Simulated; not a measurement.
# Ni5Ce, PBEsol: a self-consistent calculation at fixed positions

Program: an electronic-structure code (development build), plane waves with its own PAW datasets. The cell matches entry 1525104 of the Crystallography Open Database, at 1.006 times its volume per atom.

## Input

Lengths are in Å, energies in eV and positions fractional. Keys for the starting density, mixing and convergence are left out.

```yaml
crystal:
  lattice:
    - [4.86982962, 0.0, 0.0]
    - [-2.43491481, 4.21739269, 0.0]
    - [0.0, 0.0, 4.00408213]
  atoms:
    - { symbol: Ni, position: [0.5, 0.0, 0.5] }
    - { symbol: Ni, position: [0.5, 0.5, 0.5] }
    - { symbol: Ni, position: [0.0, 0.5, 0.5] }
    - { symbol: Ce, position: [0.0, 0.0, 0.0] }
    - { symbol: Ni, position: [0.3333, 0.6667, 0.0] }
    - { symbol: Ni, position: [0.6666, 0.3333, 0.0] }
kpoints:
  mp_grid: { grid: [4, 4, 5], shift: [0.0, 0.0, 0.5] }
magnetization:
  spin_polarized: false
scf:
  occupations: { method: fermi_dirac, width: 0.0435 }
  lower_state_search: "off"
hamiltonian:
  pseudopotentials: { kind: paw }
  xc: pbesol
basis:
  ecutwfc: 420
```

## Result

- Free energy: -35511.5989 eV per cell, -5918.5998 eV per atom (its zero depends on the PAW datasets)
- Energy extrapolated to zero smearing: -35511.5700 eV per cell
- Valence electrons: 102
- k-points at the start of the run: 21
- Spin: not polarised

Electrons near each atom are the smooth valence density's integral over a sphere (radii in Å: Ni 1.38, Ce 1.40). The spheres may overlap, only waves up to 11 Å⁻¹ are summed, and the values aren't ionic charges.

| Atom | Electrons |
|---|---|
| Ni 1 | 17.94 |
| Ni 2 | 17.94 |
| Ni 3 | 17.94 |
| Ce 4 | 9.44 |
| Ni 5 | 17.95 |
| Ni 6 | 17.95 |

Long-wave Fourier components of the smooth valence density, as its integral over the cell times exp(-iG·r), in electrons:

| h k l | d, Å | Re | Im |
|---|---|---|---|
| 1 0 0 | 4.217 | -23.8 | 0.00 |
| 1 -1 0 | 4.217 | -23.8 | 0.00 |
| 0 1 0 | 4.217 | -23.8 | 0.00 |
| 0 0 1 | 4.004 | -8.40 | 0.00 |
| 1 0 1 | 2.904 | 4.29 | 0.00 |
| 1 0 -1 | 2.904 | 4.29 | 0.00 |
| 1 -1 1 | 2.904 | 4.29 | 0.00 |
| 1 -1 -1 | 2.904 | 4.29 | 0.00 |
| 0 1 1 | 2.904 | 4.29 | 0.00 |
| 0 1 -1 | 2.904 | 4.29 | 0.00 |
| 2 -1 0 | 2.435 | 14.9 | 0.02 |
| 1 1 0 | 2.435 | 14.9 | 0.01 |
| 1 -2 0 | 2.435 | 14.9 | 0.01 |
| 2 0 0 | 2.109 | 23.5 | -0.01 |

This state isn't known to be the ground state.
